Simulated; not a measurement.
# Mo2Zn2O8, a composed functional +U: a self-consistent calculation at fixed positions

Program: an electronic-structure code (development build), plane waves with its own PAW datasets. The cell is a slab in vacuum. It was generated, and needn't be a real material.

## Input

Lengths are in Å, energies in eV and positions fractional. Keys for the starting density, mixing and convergence are left out.

```yaml
crystal:
  lattice:
    - [4.739151, 0.0, 0.0]
    - [0.008731, -7.615756, 0.0]
    - [0.0, 0.0, 18.526785]
  atoms:
    - { symbol: Mo, position: [0.009777, 0.365169, 0.083168], spin: 2.0 }
    - { symbol: Mo, position: [0.992045, 0.946476, 0.060695], spin: 2.0 }
    - { symbol: Zn, position: [0.492851, 0.650911, 0.162363] }
    - { symbol: Zn, position: [0.503808, 0.082497, 0.184317] }
    - { symbol: O, position: [0.260368, 0.541368, 0.079536] }
    - { symbol: O, position: [0.754432, 0.416373, 0.011535] }
    - { symbol: O, position: [0.745796, 0.765398, 0.067551] }
    - { symbol: O, position: [0.257359, 0.891176, 0.128072] }
    - { symbol: O, position: [0.780969, 0.448369, 0.165759] }
    - { symbol: O, position: [0.213108, 0.185609, 0.03952] }
    - { symbol: O, position: [0.221685, 0.286736, 0.183174] }
    - { symbol: O, position: [0.784949, 0.111123, 0.107697] }
kpoints:
  mp_grid: { grid: [4, 3, 1], shift: [0.5, 0.0, 0.0] }
magnetization:
  spin_polarized: true
scf:
  occupations: { method: cold, width: 0.0988 }
hamiltonian:
  pseudopotentials: { kind: paw }
  xc: { exchange: rpw86, correlation: none }
  hubbard:
    sites: [{ species: Mo, l: d, u_eff: 1.58 }]
    projectors: all-electron-ortho-atomic
basis:
  ecutwfc: 420
```

## Result

- Free energy: -21011.4471 eV per cell, -1750.9539 eV per atom (its zero depends on the PAW datasets)
- Energy extrapolated to zero smearing: -21011.4497 eV per cell
- Valence electrons: 100
- k-points at the start of the run: 6
- Spin: collinear
- Total spin moment of the cell: about 0.0 μB

Electrons near each atom are the smooth valence density's integral over a sphere (radii in Å: Mo 1.40, Zn 1.40, O 0.95). The spheres may overlap, only waves up to 11 Å⁻¹ are summed, and the values aren't ionic charges. The spin moments are the program's own, from other spheres that don't overlap.

| Atom | Electrons | Spin moment, μB |
|---|---|---|
| Mo 1 | 13.55 | 0.05 |
| Mo 2 | 13.40 | 0.37 |
| Zn 3 | 10.99 | 0.00 |
| Zn 4 | 11.17 | 0.01 |
| O 5 | 5.69 | -0.05 |
| O 6 | 5.53 | -0.10 |
| O 7 | 5.61 | -0.07 |
| O 8 | 5.69 | 0.01 |
| O 9 | 5.55 | -0.19 |
| O 10 | 5.69 | -0.04 |
| O 11 | 5.43 | -0.52 |
| O 12 | 5.77 | -0.03 |

Long-wave Fourier components of the smooth valence density, as the integral over the cell of the density times exp(-iG·r), in electrons:

| h k l | d, Å | Re | Im |
|---|---|---|---|
| 0 0 1 | 18.527 | 72.2 | -58.6 |
| 0 0 2 | 9.263 | 15.2 | -72.3 |
| 0 1 0 | 7.616 | 0.53 | -10.5 |
| 0 1 1 | 7.044 | -5.43 | -8.04 |
| 0 1 -1 | 7.044 | 5.35 | -5.62 |
| 0 0 3 | 6.176 | -21.9 | -42.8 |
| 0 1 2 | 5.883 | -4.71 | -2.42 |
| 0 1 -2 | 5.883 | 3.26 | 0.29 |
| 0 1 3 | 4.797 | 0.76 | -2.48 |
| 0 1 -3 | 4.797 | -1.57 | 0.46 |
| 1 0 0 | 4.739 | 4.53 | -0.36 |
| 0 0 4 | 4.632 | -19.7 | -9.33 |
| 1 0 1 | 4.591 | 9.10 | 7.20 |
| 1 0 -1 | 4.591 | 14.0 | -4.95 |

This state isn't known to be the ground state.
